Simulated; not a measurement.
# Rh2YSi2, BLYP: a self-consistent calculation at fixed positions

Program: an electronic-structure code (development build), plane waves with its own PAW datasets. The cell matches entry 1539353 of the Crystallography Open Database, at 0.961 times its volume per atom.

## Input

Lengths are in Å, energies in eV and positions fractional. Keys for the starting density, mixing and convergence are left out.

```yaml
crystal:
  lattice:
    - [-1.98517883, 1.98517883, 4.88522754]
    - [1.98517883, -1.98517883, 4.88522754]
    - [1.98517883, 1.98517883, -4.88522754]
  atoms:
    - { symbol: Rh, position: [0.75, 0.25, 0.5] }
    - { symbol: Rh, position: [0.25, 0.75, 0.5] }
    - { symbol: "Y", position: [0.0, 0.0, 0.0] }
    - { symbol: Si, position: [0.375, 0.375, 0.0] }
    - { symbol: Si, position: [0.625, 0.625, 0.0] }
kpoints:
  mp_grid: { grid: [5, 5, 6], shift: [0.0, 0.0, 0.5] }
magnetization:
  spin_polarized: false
scf:
  occupations: { method: cold, width: 0.0987 }
  lower_state_search: "off"
hamiltonian:
  pseudopotentials: { kind: paw }
  xc: blyp
basis:
  ecutwfc: 420
```

## Result

- Free energy: -17978.7189 eV per cell, -3595.7438 eV per atom (its zero depends on the PAW datasets)
- Energy extrapolated to zero smearing: -17978.7180 eV per cell
- Valence electrons: 53
- k-points at the start of the run: 45
- Spin: not polarised

Electrons near each atom are the smooth valence density's integral over a sphere (radii in Å: Rh 1.40, Y 1.40, Si 1.40). The spheres may overlap, only waves up to 11 Å⁻¹ are summed, and the values aren't ionic charges.

| Atom | Electrons |
|---|---|
| Rh 1 | 16.80 |
| Rh 2 | 16.80 |
| Y 3 | 8.96 |
| Si 4 | 4.16 |
| Si 5 | 4.16 |

Long-wave Fourier components of the smooth valence density, as its integral over the cell times exp(-iG·r), in electrons:

| h k l | d, Å | Re | Im |
|---|---|---|---|
| 1 1 -1 | 4.885 | -20.3 | 0.00 |
| 0 1 0 | 3.678 | 3.98 | 0.00 |
| 0 1 -1 | 3.678 | 3.98 | 0.00 |
| 1 0 0 | 3.678 | 3.98 | 0.00 |
| 1 0 -1 | 3.678 | 3.98 | 0.00 |
| 0 0 1 | 2.808 | -13.6 | 0.00 |
| 1 -1 0 | 2.808 | -13.6 | 0.00 |
| 1 2 -2 | 2.518 | 5.04 | 0.00 |
| 1 2 -1 | 2.518 | 5.04 | 0.00 |
| 2 1 -2 | 2.518 | 5.04 | 0.00 |
| 2 1 -1 | 2.518 | 5.04 | 0.00 |
| 2 2 -2 | 2.443 | 20.3 | 0.00 |
| 0 2 -1 | 2.434 | 21.4 | 0.00 |
| 1 1 0 | 2.434 | 21.4 | 0.00 |

This state isn't known to be the ground state.
